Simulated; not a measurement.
# InEu11, r2SCAN: a self-consistent calculation at fixed positions

Program: an electronic-structure code (development build), plane waves with its own PAW datasets. The system is an isolated atom, molecule or cluster in a periodic box.

## Input

Lengths are in Å, energies in eV and positions fractional. Keys for the starting density, mixing and convergence are left out.

```yaml
crystal:
  lattice:
    - [13.856538, 0.0, 0.0]
    - [0.0, 13.849788, 0.0]
    - [0.0, 0.0, 14.761817]
  atoms:
    - { symbol: In, position: [0.546573426, 0.490981089, 0.454161896] }
    - { symbol: Eu, position: [0.447529675, 0.4899078, 0.251740024] }
    - { symbol: Eu, position: [0.564931889, 0.268317462, 0.314501286] }
    - { symbol: Eu, position: [0.268186762, 0.481549872, 0.437802981] }
    - { symbol: Eu, position: [0.723963635, 0.488594772, 0.29466691] }
    - { symbol: Eu, position: [0.418359699, 0.703113531, 0.423634135] }
    - { symbol: Eu, position: [0.424325849, 0.560996268, 0.6389918] }
    - { symbol: Eu, position: [0.681646763, 0.731682538, 0.399354476] }
    - { symbol: Eu, position: [0.731813238, 0.352741283, 0.508880179] }
    - { symbol: Eu, position: [0.688991969, 0.593395794, 0.615544816] }
    - { symbol: Eu, position: [0.601951313, 0.379252672, 0.748259976] }
    - { symbol: Eu, position: [0.443766532, 0.291810555, 0.542883692] }
kpoints:
  mp_grid: { grid: [1, 1, 1], shift: [0.0, 0.0, 0.0] }
magnetization:
  spin_polarized: false
scf:
  occupations: { method: fermi_dirac }
hamiltonian:
  pseudopotentials: { kind: paw }
  xc: r2scan
basis:
  ecutwfc: 500
```

## Result

- Free energy: -102096.2286 eV per cell, -8508.0191 eV per atom (its zero depends on the PAW datasets)
- Energy extrapolated to zero smearing: -102095.2896 eV per cell
- Valence electrons: 200
- k-points at the start of the run: 1
- Spin: not polarised

Electrons near each atom are the smooth valence density's integral over a sphere (radii in Å: In 1.40, Eu 1.40). The spheres may overlap, only waves up to 11 Å⁻¹ are summed, and the values aren't ionic charges.

| Atom | Electrons |
|---|---|
| In 1 | 11.51 |
| Eu 2 | 14.69 |
| Eu 3 | 14.67 |
| Eu 4 | 14.67 |
| Eu 5 | 14.68 |
| Eu 6 | 14.68 |
| Eu 7 | 14.68 |
| Eu 8 | 14.67 |
| Eu 9 | 14.68 |
| Eu 10 | 14.68 |
| Eu 11 | 14.67 |
| Eu 12 | 14.66 |

Long-wave Fourier components of the smooth valence density, as its integral over the cell times exp(-iG·r), in electrons:

| h k l | d, Å | Re | Im |
|---|---|---|---|
| 0 0 1 | 14.762 | -122 | -29.3 |
| 1 0 0 | 13.857 | -120 | 39.7 |
| 0 1 0 | 13.850 | -125 | -14.1 |
| 1 0 1 | 10.103 | 70.0 | -3.64 |
| 1 0 -1 | 10.103 | 65.0 | -31.1 |
| 0 1 1 | 10.100 | 74.9 | 12.3 |
| 0 1 -1 | 10.100 | 66.5 | -12.4 |
| 1 1 0 | 9.796 | 76.9 | -6.34 |
| 1 -1 0 | 9.796 | 63.1 | -31.6 |
| 1 1 1 | 8.162 | -32.0 | 6.16 |
| 1 1 -1 | 8.162 | -37.2 | 6.68 |
| 1 -1 1 | 8.162 | -29.4 | 1.60 |
| 1 -1 -1 | 8.162 | -41.2 | 8.37 |
| 0 0 2 | 7.381 | 7.73 | 23.4 |

This state isn't known to be the ground state.
